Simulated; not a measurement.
# TiSiO4, LC-ωPBE: a self-consistent calculation at fixed positions

Program: an electronic-structure code (development build), plane waves with its own PAW datasets. The cell is a known structure type with other elements put in, at an estimated volume. It was generated, and needn't be a real material.

## Input

Lengths are in Å, energies in eV and positions fractional. Keys for the starting density, mixing and convergence are left out.

```yaml
crystal:
  lattice:
    - [3.8474878, 0.0, 0.0]
    - [0.0, 2.51219454, 0.0]
    - [0.18354211, 0.0, 4.04181663]
  atoms:
    - { symbol: Ti, position: [0.0, 0.0, 0.0], spin: 1.0 }
    - { symbol: Si, position: [0.5, 0.5, 0.5] }
    - { symbol: O, position: [0.69, 0.0, 0.33] }
    - { symbol: O, position: [0.31, 0.0, 0.67] }
    - { symbol: O, position: [0.774, 0.5, 0.814] }
    - { symbol: O, position: [0.226, 0.5, 0.186] }
kpoints:
  mp_grid: { grid: [3, 4, 3], shift: [0, 0, 0] }
magnetization:
  spin_polarized: true
scf:
  occupations: { method: fermi_dirac, width: 0.0724 }
hamiltonian:
  pseudopotentials: { kind: paw }
  xc: lc_wpbe
basis:
  ecutwfc: 420
```

## Result

The hybrid ran on the mesh above. Its free energy and density were then corrected to a 5×7×5 mesh, by adding the change that a PBE run showed between the two meshes.

- Free energy: -5410.6256 eV per cell, -901.7709 eV per atom (its zero depends on the PAW datasets)
- Valence electrons: 40
- k-points at the start of the run: 15
- Spin: collinear, with every site's spin moment under 0.01 μB

Electrons near each atom are the smooth valence density's integral over a sphere (radii in Å: Ti 1.40, Si 1.40, O 0.95). The spheres may overlap, only waves up to 11 Å⁻¹ are summed, and the values aren't ionic charges.

| Atom | Electrons |
|---|---|
| Ti 1 | 15.36 |
| Si 2 | 10.03 |
| O 3 | 6.34 |
| O 4 | 6.34 |
| O 5 | 6.22 |
| O 6 | 6.22 |

Long-wave Fourier components of the smooth valence density, as its integral over the cell times exp(-iG·r), in electrons:

| h k l | d, Å | Re | Im |
|---|---|---|---|
| 0 0 1 | 4.042 | 5.96 | 0.00 |
| 1 0 0 | 3.844 | 4.59 | 0.00 |
| 1 0 1 | 2.851 | 9.03 | 0.00 |
| 1 0 -1 | 2.724 | 10.2 | 0.00 |
| 0 1 0 | 2.512 | 5.76 | 0.00 |
| 0 1 1 | 2.134 | -0.64 | 0.00 |
| 0 1 -1 | 2.134 | -0.64 | 0.00 |
| 1 1 0 | 2.103 | 1.74 | 0.00 |
| 1 -1 0 | 2.103 | 1.74 | 0.00 |
| 0 0 2 | 2.021 | -2.82 | 0.00 |
| 2 0 0 | 1.922 | -5.40 | 0.00 |
| 1 1 1 | 1.885 | 15.2 | 0.00 |
| 1 -1 1 | 1.885 | 15.2 | 0.00 |
| 1 1 -1 | 1.847 | -4.83 | 0.00 |

This state isn't known to be the ground state. A hybrid can settle in a wrong state on a partly filled d or f shell, so these values are doubtful.
